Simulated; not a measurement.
# Ta2O9SrBa3, a composed functional: a self-consistent calculation at fixed positions

Program: an electronic-structure code (development build), plane waves with its own PAW datasets. The cell is strained, with displaced atoms. It was generated, and needn't be a real material.

## Input

Lengths are in Å, energies in eV and positions fractional. Keys for the starting density, mixing and convergence are left out.

```yaml
crystal:
  lattice:
    - [2.954303, 5.08786, 0.068315]
    - [-2.956966, 5.089398, 0.012753]
    - [0.069756, 0.058761, 7.633743]
  atoms:
    - { symbol: Ta, position: [0.33614, 0.331084, 0.162768] }
    - { symbol: Ta, position: [0.658928, 0.667235, 0.825698] }
    - { symbol: O, position: [0.175807, 0.658385, 0.334598] }
    - { symbol: O, position: [0.16613, 0.165279, 0.330834] }
    - { symbol: O, position: [0.666305, 0.16945, 0.341717] }
    - { symbol: O, position: [0.835958, 0.339625, 0.666241] }
    - { symbol: O, position: [0.330383, 0.83919, 0.669092] }
    - { symbol: O, position: [0.83361, 0.833802, 0.664694] }
    - { symbol: Sr, position: [0.993356, 0.005605, 0.503006] }
    - { symbol: Ba, position: [0.004112, 0.998716, 0.007915] }
    - { symbol: O, position: [0.485772, 0.497092, 0.995218] }
    - { symbol: O, position: [0.998881, 0.498755, 0.995043] }
    - { symbol: O, position: [0.500347, 0.001975, 0.999251] }
    - { symbol: Ba, position: [0.339658, 0.327159, 0.669197] }
    - { symbol: Ba, position: [0.665451, 0.669308, 0.331456] }
kpoints:
  mp_grid: { grid: [4, 4, 3], shift: [0.5, 0.0, 0.5] }
magnetization:
  spin_polarized: false
scf:
  occupations: { method: fermi_dirac, width: 0.036 }
  lower_state_search: "off"
hamiltonian:
  pseudopotentials: { kind: paw }
  xc: { exchange: r2scan, correlation: pbe }
basis:
  ecutwfc: 500
```

## Result

- Free energy: -46468.3201 eV per cell, -3097.8880 eV per atom (its zero depends on the PAW datasets)
- Energy extrapolated to zero smearing: -46468.3201 eV per cell
- Valence electrons: 120
- k-points at the start of the run: 24
- Spin: not polarised

Electrons near each atom are the smooth valence density's integral over a sphere (radii in Å: Ta 1.40, O 0.95, Sr 1.40, Ba 1.40). The spheres may overlap, only waves up to 11 Å⁻¹ are summed, and the values aren't ionic charges.

| Atom | Electrons |
|---|---|
| Ta 1 | 11.12 |
| Ta 2 | 11.10 |
| O 3 | 5.70 |
| O 4 | 5.72 |
| O 5 | 5.70 |
| O 6 | 5.74 |
| O 7 | 5.71 |
| O 8 | 5.73 |
| Sr 9 | 8.97 |
| Ba 10 | 7.34 |
| O 11 | 5.76 |
| O 12 | 5.71 |
| O 13 | 5.74 |
| Ba 14 | 7.34 |
| Ba 15 | 7.34 |

Long-wave Fourier components of the smooth valence density, as its integral over the cell times exp(-iG·r), in electrons:

| h k l | d, Å | Re | Im |
|---|---|---|---|
| 0 0 1 | 7.632 | 2.11 | 0.66 |
| 0 1 0 | 5.113 | -2.00 | -0.74 |
| 1 0 0 | 5.109 | -3.03 | -0.63 |
| 1 1 0 | 5.088 | -2.05 | 0.14 |
| 1 0 1 | 4.293 | -23.3 | -2.12 |
| 1 1 1 | 4.264 | 2.36 | 0.22 |
| 0 1 -1 | 4.264 | 2.18 | 0.11 |
| 0 1 1 | 4.232 | -23.3 | -0.49 |
| 1 1 -1 | 4.203 | -23.3 | 0.86 |
| 1 0 -1 | 4.200 | 2.15 | -1.27 |
| 0 0 2 | 3.816 | -2.39 | -0.36 |
| 1 0 2 | 3.093 | -0.63 | -1.08 |
| 1 1 2 | 3.076 | 14.6 | 2.46 |
| 0 1 -2 | 3.070 | 14.6 | -0.08 |

This state isn't known to be the ground state.
